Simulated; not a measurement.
# Dy2Ru2As2O2, r2SCAN: a self-consistent calculation at fixed positions

Program: an electronic-structure code (development build), plane waves with its own PAW datasets. The cell is strained, with displaced atoms. It was generated, and needn't be a real material.

## Input

Lengths are in Å, energies in eV and positions fractional. Keys for the starting density, mixing and convergence are left out.

```yaml
crystal:
  lattice:
    - [4.087632, 0.006207, 0.03575]
    - [0.006207, 4.114366, -0.021513]
    - [0.071484, -0.043016, 8.256579]
  atoms:
    - { symbol: Dy, position: [0.246011, 0.246168, 0.127952] }
    - { symbol: Dy, position: [0.742148, 0.743196, 0.870691] }
    - { symbol: Ru, position: [0.753929, 0.227383, 0.499888] }
    - { symbol: Ru, position: [0.255345, 0.738526, 0.496284] }
    - { symbol: As, position: [0.25367, 0.249619, 0.669424] }
    - { symbol: As, position: [0.757687, 0.740626, 0.333532] }
    - { symbol: O, position: [0.754797, 0.235586, 0.002264] }
    - { symbol: O, position: [0.242329, 0.759105, 0.995815] }
kpoints:
  mp_grid: { grid: [5, 5, 2], shift: [0.5, 0.5, 0.5] }
magnetization:
  spin_polarized: false
scf:
  occupations: { method: fermi_dirac, width: 0.0173 }
  lower_state_search: standard
hamiltonian:
  pseudopotentials: { kind: paw }
  xc: r2scan
basis:
  ecutwfc: 500
```

## Result

- Free energy: -43884.3366 eV per cell, -5485.5421 eV per atom (its zero depends on the PAW datasets)
- Energy extrapolated to zero smearing: -43884.3085 eV per cell
- Valence electrons: 114
- k-points at the start of the run: 25
- Spin: not polarised

Electrons near each atom are the smooth valence density's integral over a sphere (radii in Å: Dy 1.40, Ru 1.40, As 1.40, O 0.95). The spheres may overlap, only waves up to 11 Å⁻¹ are summed, and the values aren't ionic charges.

| Atom | Electrons |
|---|---|
| Dy 1 | 17.82 |
| Dy 2 | 17.82 |
| Ru 3 | 15.28 |
| Ru 4 | 15.28 |
| As 5 | 14.35 |
| As 6 | 14.43 |
| O 7 | 5.72 |
| O 8 | 5.72 |

Long-wave Fourier components of the smooth valence density, as its integral over the cell times exp(-iG·r), in electrons:

| h k l | d, Å | Re | Im |
|---|---|---|---|
| 0 0 1 | 8.255 | -6.48 | -0.05 |
| 0 0 2 | 4.128 | 21.2 | 0.93 |
| 0 1 0 | 4.114 | 0.69 | 0.07 |
| 1 0 0 | 4.087 | 0.26 | -0.02 |
| 0 1 -1 | 3.698 | 1.01 | -0.28 |
| 1 0 1 | 3.688 | -0.87 | -1.74 |
| 0 1 1 | 3.667 | -0.78 | -0.40 |
| 1 0 -1 | 3.638 | 1.10 | 1.18 |
| 1 0 2 | 2.930 | -40.7 | -0.19 |
| 0 1 -2 | 2.929 | 44.1 | 1.57 |
| 1 1 0 | 2.904 | -16.6 | 0.07 |
| 0 1 2 | 2.899 | -40.5 | -1.20 |
| 1 -1 0 | 2.895 | 16.7 | 1.42 |
| 1 0 -2 | 2.879 | 40.5 | 0.44 |

This state isn't known to be the ground state.
